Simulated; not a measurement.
# SeY, a composed functional: a self-consistent calculation at fixed positions

Program: an electronic-structure code (development build), plane waves with its own PAW datasets. The cell matches entry 1538958 of the Crystallography Open Database, at 1.047 times its volume per atom.

## Input

Lengths are in Å, energies in eV and positions fractional. Keys for the starting density, mixing and convergence are left out.

```yaml
crystal:
  lattice:
    - [0.0, 2.89568055, 2.89568055]
    - [2.89568055, 0.0, 2.89568055]
    - [2.89568055, 2.89568055, 0.0]
  atoms:
    - { symbol: Se, position: [0.0, 0.0, 0.0] }
    - { symbol: "Y", position: [0.5, 0.5, 0.5] }
kpoints:
  mp_grid: { grid: [5, 5, 5], shift: [0.0, 0.0, 0.0] }
magnetization:
  spin_polarized: false
scf:
  occupations: { method: fermi_dirac }
  lower_state_search: "off"
hamiltonian:
  pseudopotentials: { kind: paw }
  xc:
    exchange: { pbe: { weight: 1.0, kappa: 0.838, mu: 0.1304 } }
    correlation: pbe
basis:
  ecutwfc: 420
```

## Result

- Free energy: -9218.0644 eV per cell, -4609.0322 eV per atom (its zero depends on the PAW datasets)
- Energy extrapolated to zero smearing: -9218.0458 eV per cell
- Valence electrons: 27
- k-points at the start of the run: 10
- Spin: not polarised

Electrons near each atom are the smooth valence density's integral over a sphere (radii in Å: Se 1.40, Y 1.40). The spheres may overlap, only waves up to 11 Å⁻¹ are summed, and the values aren't ionic charges.

| Atom | Electrons |
|---|---|
| Se 1 | 15.15 |
| Y 2 | 8.85 |

Long-wave Fourier components of the smooth valence density, as its integral over the cell times exp(-iG·r), in electrons:

| h k l | d, Å | Re | Im |
|---|---|---|---|
| 0 1 0 | 3.344 | 5.77 | 0.00 |
| 1 0 0 | 3.344 | 5.77 | 0.00 |
| 0 0 1 | 3.344 | 5.77 | 0.00 |
| 1 1 1 | 3.344 | 5.77 | 0.00 |
| 0 1 1 | 2.896 | 15.6 | 0.00 |
| 1 0 1 | 2.896 | 15.6 | 0.00 |
| 1 1 0 | 2.896 | 15.6 | 0.00 |
| 0 1 -1 | 2.048 | 10.9 | 0.00 |
| 1 0 -1 | 2.048 | 10.9 | 0.00 |
| 1 1 2 | 2.048 | 10.9 | 0.00 |
| 1 2 1 | 2.048 | 10.9 | 0.00 |
| 1 -1 0 | 2.048 | 10.9 | 0.00 |
| 2 1 1 | 2.048 | 10.9 | 0.00 |
| 0 2 1 | 1.746 | 4.61 | 0.00 |

This state isn't known to be the ground state.
